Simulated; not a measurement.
# Ni2Nb2B2, PBE: a self-consistent calculation at fixed positions

Program: an electronic-structure code (development build), plane waves with its own PAW datasets. The cell is a crystal's, with a point defect. It was generated, and needn't be a real material.

## Input

Lengths are in Å, energies in eV and positions fractional. Keys for the starting density, mixing and convergence are left out.

```yaml
crystal:
  lattice:
    - [3.25697, -0.086136, 0.009396]
    - [1.805739, -6.949, 0.081932]
    - [-0.008956, 0.035775, -3.059353]
  atoms:
    - { symbol: Ni, position: [0.311668, 0.398723, 0.728211] }
    - { symbol: Nb, position: [0.762506, 0.598561, 0.249615] }
    - { symbol: B, position: [0.488232, 0.093856, 0.79421] }
    - { symbol: B, position: [0.464848, 0.907794, 0.330981] }
    - { symbol: Nb, position: [0.071466, 0.85925, 0.831255] }
    - { symbol: Ni, position: [0.861551, 0.225244, 0.280564] }
kpoints:
  mp_grid: { grid: [6, 3, 6], shift: [0.5, 0.5, 0.0] }
magnetization:
  spin_polarized: false
scf:
  occupations: { method: fermi_dirac }
  lower_state_search: "off"
hamiltonian:
  pseudopotentials: { kind: paw }
  xc: pbe
basis:
  ecutwfc: 420
```

## Result

- Free energy: -21095.6068 eV per cell, -3515.9345 eV per atom (its zero depends on the PAW datasets)
- Energy extrapolated to zero smearing: -21095.5453 eV per cell
- Valence electrons: 68
- k-points at the start of the run: 54
- Spin: not polarised

Electrons near each atom are the smooth valence density's integral over a sphere (radii in Å: Ni 1.38, Nb 1.40, B 1.15). The spheres may overlap, only waves up to 11 Å⁻¹ are summed, and the values aren't ionic charges.

| Atom | Electrons |
|---|---|
| Ni 1 | 18.03 |
| Nb 2 | 11.66 |
| B 3 | 2.92 |
| B 4 | 3.36 |
| Nb 5 | 12.05 |
| Ni 6 | 17.76 |

Long-wave Fourier components of the smooth valence density, as the integral over the cell of the density times exp(-iG·r), in electrons:

| h k l | d, Å | Re | Im |
|---|---|---|---|
| 0 1 0 | 6.897 | -8.73 | -11.5 |
| 0 2 0 | 3.449 | -7.25 | 9.80 |
| 1 1 0 | 3.204 | 8.14 | 3.46 |
| 1 0 0 | 3.131 | 7.79 | 1.30 |
| 0 0 1 | 3.059 | -1.40 | -0.65 |
| 0 1 -1 | 2.820 | 7.14 | 9.24 |
| 0 1 1 | 2.773 | -1.58 | 1.47 |
| 1 2 0 | 2.724 | 11.8 | -13.0 |
| 1 -1 0 | 2.593 | 4.87 | 5.46 |
| 0 2 -1 | 2.314 | 22.9 | -11.2 |
| 0 3 0 | 2.299 | -4.56 | 6.27 |
| 0 2 1 | 2.263 | -20.2 | 12.7 |
| 1 1 -1 | 2.224 | 23.2 | 6.96 |
| 1 1 1 | 2.201 | -21.8 | -5.16 |

This state isn't known to be the ground state. Spin polarisation was switched off, and a magnetic state may lie much lower.
